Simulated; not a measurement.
# Ni2Tl4P4, r2SCAN: a self-consistent calculation at fixed positions

Program: an electronic-structure code (development build), plane waves with its own PAW datasets. The cell is a known structure type with other elements put in, at an estimated volume. It was generated, and needn't be a real material.

## Input

Lengths are in Å, energies in eV and positions fractional. Keys for the starting density, mixing and convergence are left out.

```yaml
crystal:
  lattice:
    - [4.065863, 0.0, 0.0]
    - [-2.032931, 3.521143, 0.0]
    - [0.0, 0.0, 13.680971]
  atoms:
    - { symbol: Ni, position: [0.0, 0.0, 0.25] }
    - { symbol: Ni, position: [0.0, 0.0, 0.75] }
    - { symbol: Tl, position: [0.3333, 0.6667, 0.61764] }
    - { symbol: Tl, position: [0.6666, 0.3333, 0.11764] }
    - { symbol: Tl, position: [0.3333, 0.6667, 0.88236] }
    - { symbol: Tl, position: [0.6667, 0.3334, 0.38236] }
    - { symbol: P, position: [0.0, 0.0, 0.0] }
    - { symbol: P, position: [0.0, 0.0, 0.5] }
    - { symbol: P, position: [0.3333, 0.6667, 0.25] }
    - { symbol: P, position: [0.6666, 0.3333, 0.75] }
kpoints:
  mp_grid: { grid: [5, 5, 2], shift: [0.0, 0.0, 0.0] }
magnetization:
  spin_polarized: false
scf:
  occupations: { method: fermi_dirac }
  lower_state_search: "off"
hamiltonian:
  pseudopotentials: { kind: paw }
  xc: r2scan
basis:
  ecutwfc: 500
```

## Result

- Free energy: -60559.0217 eV per cell, -6055.9022 eV per atom (its zero depends on the PAW datasets)
- Energy extrapolated to zero smearing: -60558.9071 eV per cell
- Valence electrons: 108
- k-points at the start of the run: 26
- Spin: not polarised

Electrons near each atom are the smooth valence density's integral over a sphere (radii in Å: Ni 1.38, Tl 1.40, P 1.39). The spheres may overlap, only waves up to 11 Å⁻¹ are summed, and the values aren't ionic charges.

| Atom | Electrons |
|---|---|
| Ni 1 | 17.71 |
| Ni 2 | 17.71 |
| Tl 3 | 11.27 |
| Tl 4 | 11.27 |
| Tl 5 | 11.27 |
| Tl 6 | 11.27 |
| P 7 | 4.28 |
| P 8 | 4.28 |
| P 9 | 4.57 |
| P 10 | 4.57 |

Long-wave Fourier components of the smooth valence density, as its integral over the cell times exp(-iG·r), in electrons:

| h k l | d, Å | Re | Im |
|---|---|---|---|
| 0 0 2 | 6.840 | -29.6 | 0.00 |
| 0 1 0 | 3.521 | 15.5 | 0.00 |
| 1 0 0 | 3.521 | 15.5 | 0.00 |
| 1 -1 0 | 3.521 | 15.5 | -0.01 |
| 0 0 4 | 3.420 | 7.08 | 0.00 |
| 0 1 1 | 3.410 | -14.3 | 0.00 |
| 0 1 -1 | 3.410 | 14.3 | 0.00 |
| 1 0 1 | 3.410 | 14.3 | 0.00 |
| 1 0 -1 | 3.410 | -14.3 | 0.00 |
| 1 -1 1 | 3.410 | -14.3 | 0.00 |
| 1 -1 -1 | 3.410 | 14.3 | 0.00 |
| 0 1 2 | 3.131 | -23.4 | 0.00 |
| 0 1 -2 | 3.131 | -23.4 | 0.00 |
| 1 0 2 | 3.131 | -23.4 | 0.00 |

This state isn't known to be the ground state.
